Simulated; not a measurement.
# AlCe7O16, PBE +U: a self-consistent calculation at fixed positions

Program: an electronic-structure code (development build), plane waves with its own PAW datasets. The cell is a crystal's, with a point defect. It was generated, and needn't be a real material.

## Input

Lengths are in Å, energies in eV and positions fractional. Keys for the starting density, mixing and convergence are left out.

```yaml
crystal:
  lattice:
    - [0.0, 5.40170011, 5.40170011]
    - [5.40170011, 0.0, 5.40170011]
    - [5.40170011, 5.40170011, 0.0]
  atoms:
    - { symbol: Al, position: [0.0, 0.0, 0.0] }
    - { symbol: Ce, position: [0.0, 0.0, 0.5] }
    - { symbol: Ce, position: [0.0, 0.5, 0.0] }
    - { symbol: Ce, position: [0.0, 0.5, 0.5] }
    - { symbol: Ce, position: [0.5, 0.0, 0.0] }
    - { symbol: Ce, position: [0.5, 0.0, 0.5] }
    - { symbol: Ce, position: [0.5, 0.5, 0.0] }
    - { symbol: Ce, position: [0.5, 0.5, 0.5] }
    - { symbol: O, position: [0.125, 0.125, 0.125] }
    - { symbol: O, position: [0.125, 0.125, 0.625] }
    - { symbol: O, position: [0.125, 0.625, 0.125] }
    - { symbol: O, position: [0.125, 0.625, 0.625] }
    - { symbol: O, position: [0.625, 0.125, 0.125] }
    - { symbol: O, position: [0.625, 0.125, 0.625] }
    - { symbol: O, position: [0.625, 0.625, 0.125] }
    - { symbol: O, position: [0.625, 0.625, 0.625] }
    - { symbol: O, position: [0.375, 0.375, 0.375] }
    - { symbol: O, position: [0.375, 0.375, 0.875] }
    - { symbol: O, position: [0.375, 0.875, 0.375] }
    - { symbol: O, position: [0.375, 0.875, 0.875] }
    - { symbol: O, position: [0.875, 0.375, 0.375] }
    - { symbol: O, position: [0.875, 0.375, 0.875] }
    - { symbol: O, position: [0.875, 0.875, 0.375] }
    - { symbol: O, position: [0.875, 0.875, 0.875] }
kpoints:
  mp_grid: { grid: [3, 3, 3], shift: [0.0, 0.0, 0.0] }
magnetization:
  spin_polarized: true
  initial_magnetization: 1.0
scf:
  occupations: { method: fermi_dirac }
hamiltonian:
  pseudopotentials: { kind: paw }
  xc: pbe
  hubbard:
    projectors: all-electron-ortho-atomic
    sites: [{ species: O, l: p, u_eff: 8.29 }]
basis:
  ecutwfc: 420
```

## Result

- Free energy: -55619.9823 eV per cell, -2317.4993 eV per atom (its zero depends on the PAW datasets)
- Energy extrapolated to zero smearing: -55619.9814 eV per cell
- Valence electrons: 183
- k-points at the start of the run: 14 (the crystal's symmetry wasn't imposed)
- Spin: collinear
- Total spin moment of the cell: about -1.0 μB

Electrons near each atom are the smooth valence density's integral over a sphere (radii in Å: Al 1.40, Ce 1.40, O 0.95). The spheres may overlap, only waves up to 11 Å⁻¹ are summed, and the values aren't ionic charges. The spin moments are the program's own, from other spheres that don't overlap.

| Atom | Electrons | Spin moment, μB |
|---|---|---|
| Al 1 | 1.42 | 0.00 |
| Ce 2 | 9.28 | 0.01 |
| Ce 3 | 9.29 | 0.01 |
| Ce 4 | 9.29 | -0.01 |
| Ce 5 | 9.28 | 0.01 |
| Ce 6 | 9.28 | 0.01 |
| Ce 7 | 9.29 | 0.01 |
| Ce 8 | 9.29 | 0.00 |
| O 9 | 5.77 | -0.01 |
| O 10 | 5.77 | -0.03 |
| O 11 | 5.76 | -0.03 |
| O 12 | 5.81 | -0.01 |
| O 13 | 5.77 | -0.01 |
| O 14 | 5.81 | 0.00 |
| O 15 | 5.81 | -0.03 |
| O 16 | 5.81 | -0.01 |
| O 17 | 5.81 | 0.00 |
| O 18 | 5.81 | -0.01 |
| O 19 | 5.81 | 0.00 |
| O 20 | 5.77 | 0.00 |
| O 21 | 5.81 | 0.00 |
| O 22 | 5.58 | -0.83 |
| O 23 | 5.77 | -0.01 |
| O 24 | 5.77 | 0.00 |

Long-wave Fourier components of the smooth valence density, as its integral over the cell times exp(-iG·r), in electrons:

| h k l | d, Å | Re | Im |
|---|---|---|---|
| 0 1 0 | 6.237 | -7.14 | 0.17 |
| 1 0 0 | 6.237 | -7.49 | -0.15 |
| 0 0 1 | 6.237 | -7.47 | -0.13 |
| 1 1 1 | 6.237 | -7.49 | 0.15 |
| 0 1 1 | 5.402 | -6.91 | 0.23 |
| 1 0 1 | 5.402 | -6.92 | -0.26 |
| 1 1 0 | 5.402 | -6.92 | 0.26 |
| 1 -1 0 | 3.820 | -5.29 | -0.02 |
| 0 1 -1 | 3.820 | -5.30 | 0.02 |
| 1 0 -1 | 3.820 | -5.76 | -0.01 |
| 1 1 2 | 3.820 | -5.76 | 0.01 |
| 1 2 1 | 3.820 | -5.29 | 0.02 |
| 2 1 1 | 3.820 | -5.87 | 0.00 |
| 0 2 1 | 3.257 | -4.54 | -0.14 |

This state isn't known to be the ground state. An open f shell has many self-consistent states, and a run often ends in a higher one.
